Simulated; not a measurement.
# Be4Cu4, a composed functional: a self-consistent calculation at fixed positions

Program: an electronic-structure code (development build), plane waves with its own PAW datasets. The cell is a known structure type with other elements put in, then strained and with its atoms displaced. It was generated, and needn't be a real material.

## Input

Lengths are in Å, energies in eV and positions fractional. Keys for the starting density, mixing and convergence are left out.

```yaml
crystal:
  lattice:
    - [4.176699, -0.040845, 0.055037]
    - [-0.040845, 4.335561, 0.034459]
    - [0.055037, 0.034459, 4.34898]
  atoms:
    - { symbol: Be, position: [0.132053, 0.151027, 0.137598] }
    - { symbol: Be, position: [0.36322, 0.864316, 0.638674] }
    - { symbol: Be, position: [0.649261, 0.372745, 0.863969] }
    - { symbol: Be, position: [0.871288, 0.638899, 0.345401] }
    - { symbol: Cu, position: [0.827135, 0.842657, 0.838298] }
    - { symbol: Cu, position: [0.67296, 0.155876, 0.329668] }
    - { symbol: Cu, position: [0.3323, 0.676658, 0.154772] }
    - { symbol: Cu, position: [0.154297, 0.33754, 0.650391] }
kpoints:
  mp_grid: { grid: [4, 4, 4], shift: [0.0, 0.0, 0.0] }
magnetization:
  spin_polarized: false
scf:
  occupations: { method: tetrahedron }
  lower_state_search: "off"
hamiltonian:
  pseudopotentials: { kind: paw }
  xc: { exchange: r2scan, correlation: pbe }
basis:
  ecutwfc: 500
```

## Result

- Free energy: -26895.1040 eV per cell, -3361.8880 eV per atom (its zero depends on the PAW datasets)
- Valence electrons: 84
- k-points at the start of the run: 36
- Spin: not polarised

Electrons near each atom are the smooth valence density's integral over a sphere (radii in Å: Be 1.31, Cu 1.40). The spheres may overlap, only waves up to 11 Å⁻¹ are summed, and the values aren't ionic charges.

| Atom | Electrons |
|---|---|
| Be 1 | 2.31 |
| Be 2 | 2.24 |
| Be 3 | 2.22 |
| Be 4 | 2.29 |
| Cu 5 | 19.10 |
| Cu 6 | 19.09 |
| Cu 7 | 19.06 |
| Cu 8 | 19.05 |

Long-wave Fourier components of the smooth valence density, as the integral over the cell of the density times exp(-iG·r), in electrons:

| h k l | d, Å | Re | Im |
|---|---|---|---|
| 0 0 1 | 4.347 | 0.52 | -0.80 |
| 0 1 0 | 4.335 | 2.20 | 0.79 |
| 1 0 0 | 4.175 | 1.34 | 1.30 |
| 0 1 1 | 3.095 | 0.93 | 24.9 |
| 1 0 1 | 3.051 | -2.40 | 23.9 |
| 0 1 -1 | 3.045 | 1.18 | 27.0 |
| 1 -1 0 | 3.037 | -2.26 | 27.4 |
| 1 1 0 | 2.978 | -0.17 | 22.7 |
| 1 0 -1 | 2.973 | -1.63 | -22.5 |
| 1 -1 1 | 2.498 | 5.72 | 31.8 |
| 1 1 1 | 2.492 | 9.49 | -31.6 |
| 1 -1 -1 | 2.481 | 6.85 | -33.5 |
| 1 1 -1 | 2.424 | 8.57 | 32.0 |
| 0 0 2 | 2.174 | -20.2 | -1.72 |

This state isn't known to be the ground state.
